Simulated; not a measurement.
# Ga2O2Cl2, Hartree-Fock: a self-consistent calculation at fixed positions

Program: an electronic-structure code (development build), plane waves with its own PAW datasets. The cell is a known structure type with other elements put in, then strained and with its atoms displaced. It was generated, and needn't be a real material.

## Input

Lengths are in Å, energies in eV and positions fractional. Keys for the starting density, mixing and convergence are left out.

```yaml
crystal:
  lattice:
    - [3.644043, 0.025252, -0.011199]
    - [0.025182, 3.623011, 0.020664]
    - [-0.023729, 0.043903, 7.797565]
  atoms:
    - { symbol: Ga, position: [0.99382, 0.504792, 0.06952] }
    - { symbol: Ga, position: [0.500388, 0.007265, 0.927035] }
    - { symbol: O, position: [0.002617, 0.988634, 0.938103] }
    - { symbol: O, position: [0.50419, 0.515214, 0.066604] }
    - { symbol: Cl, position: [0.016149, 0.005978, 0.296911] }
    - { symbol: Cl, position: [0.492381, 0.496288, 0.705432] }
kpoints:
  mp_grid: { grid: [3, 3, 2], shift: [0, 0, 0] }
magnetization:
  spin_polarized: false
scf:
  occupations: { method: fermi_dirac }
hamiltonian:
  pseudopotentials: { kind: paw }
  xc: hf
basis:
  ecutwfc: 420
```

## Result

The hybrid ran on the mesh above. Its free energy and density were then corrected to a 5×5×3 mesh, by adding the change that a PBE run showed between the two meshes.

- Free energy: -10741.3900 eV per cell, -1790.2317 eV per atom (its zero depends on the PAW datasets)
- Valence electrons: 52
- k-points at the start of the run: 10
- Spin: not polarised

Electrons near each atom are the smooth valence density's integral over a sphere (radii in Å: Ga 1.40, O 0.95, Cl 1.28). The spheres may overlap, only waves up to 11 Å⁻¹ are summed, and the values aren't ionic charges.

| Atom | Electrons |
|---|---|
| Ga 1 | 12.76 |
| Ga 2 | 12.70 |
| O 3 | 5.98 |
| O 4 | 5.98 |
| Cl 5 | 6.29 |
| Cl 6 | 6.29 |

Long-wave Fourier components of the smooth valence density, as the integral over the cell of the density times exp(-iG·r), in electrons:

| h k l | d, Å | Re | Im |
|---|---|---|---|
| 0 0 1 | 7.797 | 28.4 | 0.07 |
| 0 0 2 | 3.898 | 11.6 | 0.20 |
| 1 0 0 | 3.644 | -0.02 | -0.20 |
| 0 1 0 | 3.623 | 0.01 | 0.42 |
| 1 0 -1 | 3.309 | 0.05 | 12.4 |
| 0 1 1 | 3.300 | 0.22 | 4.80 |
| 1 0 1 | 3.293 | 0.10 | -11.3 |
| 0 1 -1 | 3.271 | -0.40 | -3.43 |
| 1 0 -2 | 2.670 | 0.06 | 4.76 |
| 0 1 2 | 2.669 | 0.55 | 22.9 |
| 1 0 2 | 2.654 | 0.96 | -3.53 |
| 0 1 -2 | 2.639 | -0.67 | -21.5 |
| 0 0 3 | 2.599 | 10.7 | -0.10 |
| 1 1 0 | 2.587 | -2.70 | -0.14 |

This state isn't known to be the ground state.
